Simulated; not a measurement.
# Cl2, a composed functional: a self-consistent calculation at fixed positions

Program: an electronic-structure code (development build), plane waves with its own PAW datasets. The system is an isolated atom, molecule or cluster in a periodic box.

## Input

Lengths are in Å, energies in eV and positions fractional. Keys for the starting density, mixing and convergence are left out.

```yaml
crystal:
  lattice:
    - [11.099094, 0.0, 0.0]
    - [0.0, 11.921, 0.0]
    - [0.0, 0.0, 11.798343]
  atoms:
    - { symbol: Cl, position: [0.647001, 0.29665, 0.847457] }
    - { symbol: Cl, position: [0.699527, 0.390539, 0.04713] }
kpoints:
  mp_grid: { grid: [1, 1, 1], shift: [0.0, 0.0, 0.0] }
magnetization:
  spin_polarized: false
scf:
  occupations: { method: methfessel_paxton, width: 0.0148 }
  lower_state_search: "off"
hamiltonian:
  pseudopotentials: { kind: paw }
  xc: { exchange: r2scan, correlation: pbe }
basis:
  ecutwfc: 500
```

## Result

- Free energy: -2165.2559 eV per cell, -1082.6280 eV per atom (its zero depends on the PAW datasets)
- Energy extrapolated to zero smearing: -2165.2559 eV per cell
- Valence electrons: 14
- k-points at the start of the run: 1
- Spin: not polarised

Electrons near each atom are the smooth valence density's integral over a sphere (radii in Å: Cl 1.28). The spheres may overlap, only waves up to 11 Å⁻¹ are summed, and the values aren't ionic charges.

| Atom | Electrons |
|---|---|
| Cl 1 | 5.86 |
| Cl 2 | 5.86 |

Long-wave Fourier components of the smooth valence density, as its integral over the cell times exp(-iG·r), in electrons:

| h k l | d, Å | Re | Im |
|---|---|---|---|
| 0 1 0 | 11.921 | -7.09 | -10.6 |
| 0 0 1 | 11.798 | 10.3 | 3.53 |
| 1 0 0 | 11.099 | -6.05 | 11.6 |
| 0 1 1 | 8.386 | -1.98 | -7.55 |
| 0 1 -1 | 8.386 | -9.54 | -7.28 |
| 1 1 0 | 8.123 | 11.3 | -1.20 |
| 1 -1 0 | 8.123 | -5.99 | -11.0 |
| 1 0 1 | 8.084 | -6.51 | 6.16 |
| 1 0 -1 | 8.084 | -1.70 | 11.2 |
| 1 1 1 | 6.691 | 5.59 | 1.28 |
| 1 1 -1 | 6.691 | 10.7 | -5.00 |
| 1 -1 1 | 6.691 | -1.78 | -10.4 |
| 1 -1 -1 | 6.691 | -6.51 | -5.94 |
| 0 2 0 | 5.960 | -3.70 | 8.89 |

This state isn't known to be the ground state.
